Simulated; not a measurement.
# LiBC4N4, PBE: a self-consistent calculation at fixed positions

Program: an electronic-structure code (development build), plane waves with its own PAW datasets. The cell is a crystal's, with a point defect. It was generated, and needn't be a real material.

## Input

Lengths are in Å, energies in eV and positions fractional. Keys for the starting density, mixing and convergence are left out.

```yaml
crystal:
  lattice:
    - [5.402199, 0.003342, 0.056497]
    - [0.003342, 5.461012, 0.139087]
    - [0.056497, 0.139087, 5.627561]
  atoms:
    - { symbol: Li, position: [0.498335, 0.49478, 0.502051] }
    - { symbol: B, position: [0.004538, 0.992738, 0.003515] }
    - { symbol: C, position: [0.841603, 0.156623, 0.171159] }
    - { symbol: "N", position: [0.161234, 0.166126, 0.83466] }
    - { symbol: C, position: [0.170076, 0.837116, 0.178013] }
    - { symbol: C, position: [0.834604, 0.835469, 0.842643] }
    - { symbol: "N", position: [0.714804, 0.293106, 0.286728] }
    - { symbol: "N", position: [0.284669, 0.288934, 0.724325] }
    - { symbol: C, position: [0.282844, 0.710762, 0.304172] }
    - { symbol: "N", position: [0.708095, 0.717664, 0.714585] }
kpoints:
  mp_grid: { grid: [4, 4, 3], shift: [0.5, 0.5, 0.0] }
magnetization:
  spin_polarized: false
scf:
  occupations: { method: fermi_dirac, width: 0.05 }
  lower_state_search: "off"
hamiltonian:
  pseudopotentials: { kind: paw }
  xc: pbe
basis:
  ecutwfc: 420
```

## Result

- Free energy: -2895.6969 eV per cell, -289.5697 eV per atom (its zero depends on the PAW datasets)
- Energy extrapolated to zero smearing: -2895.6969 eV per cell
- Valence electrons: 42
- k-points at the start of the run: 24
- Spin: not polarised

Electrons near each atom are the smooth valence density's integral over a sphere (radii in Å: Li 1.40, B 1.15, C 1.06, N 1.02). The spheres may overlap, only waves up to 11 Å⁻¹ are summed, and the values aren't ionic charges.

| Atom | Electrons |
|---|---|
| Li 1 | 3.39 |
| B 2 | 4.03 |
| C 3 | 4.52 |
| N 4 | 5.68 |
| C 5 | 4.69 |
| C 6 | 4.54 |
| N 7 | 5.13 |
| N 8 | 5.49 |
| C 9 | 4.41 |
| N 10 | 5.13 |

Long-wave Fourier components of the smooth valence density, as its integral over the cell times exp(-iG·r), in electrons:

| h k l | d, Å | Re | Im |
|---|---|---|---|
| 0 0 1 | 5.621 | 2.94 | 1.14 |
| 0 1 0 | 5.456 | 3.17 | -1.11 |
| 1 0 0 | 5.401 | 3.30 | -0.07 |
| 0 1 1 | 4.017 | 7.87 | -0.51 |
| 1 0 1 | 3.935 | 9.14 | -0.61 |
| 1 0 -1 | 3.856 | 6.48 | -0.27 |
| 1 1 0 | 3.839 | 6.64 | -0.97 |
| 1 -1 0 | 3.838 | 9.25 | -0.22 |
| 0 1 -1 | 3.821 | 7.98 | -0.62 |
| 1 1 1 | 3.247 | 0.56 | -19.1 |
| 1 -1 -1 | 3.200 | 2.68 | -18.8 |
| 1 -1 1 | 3.139 | 0.55 | 18.5 |
| 1 1 -1 | 3.099 | -0.85 | 17.7 |
| 0 0 2 | 2.811 | -11.9 | 1.43 |

This state isn't known to be the ground state.
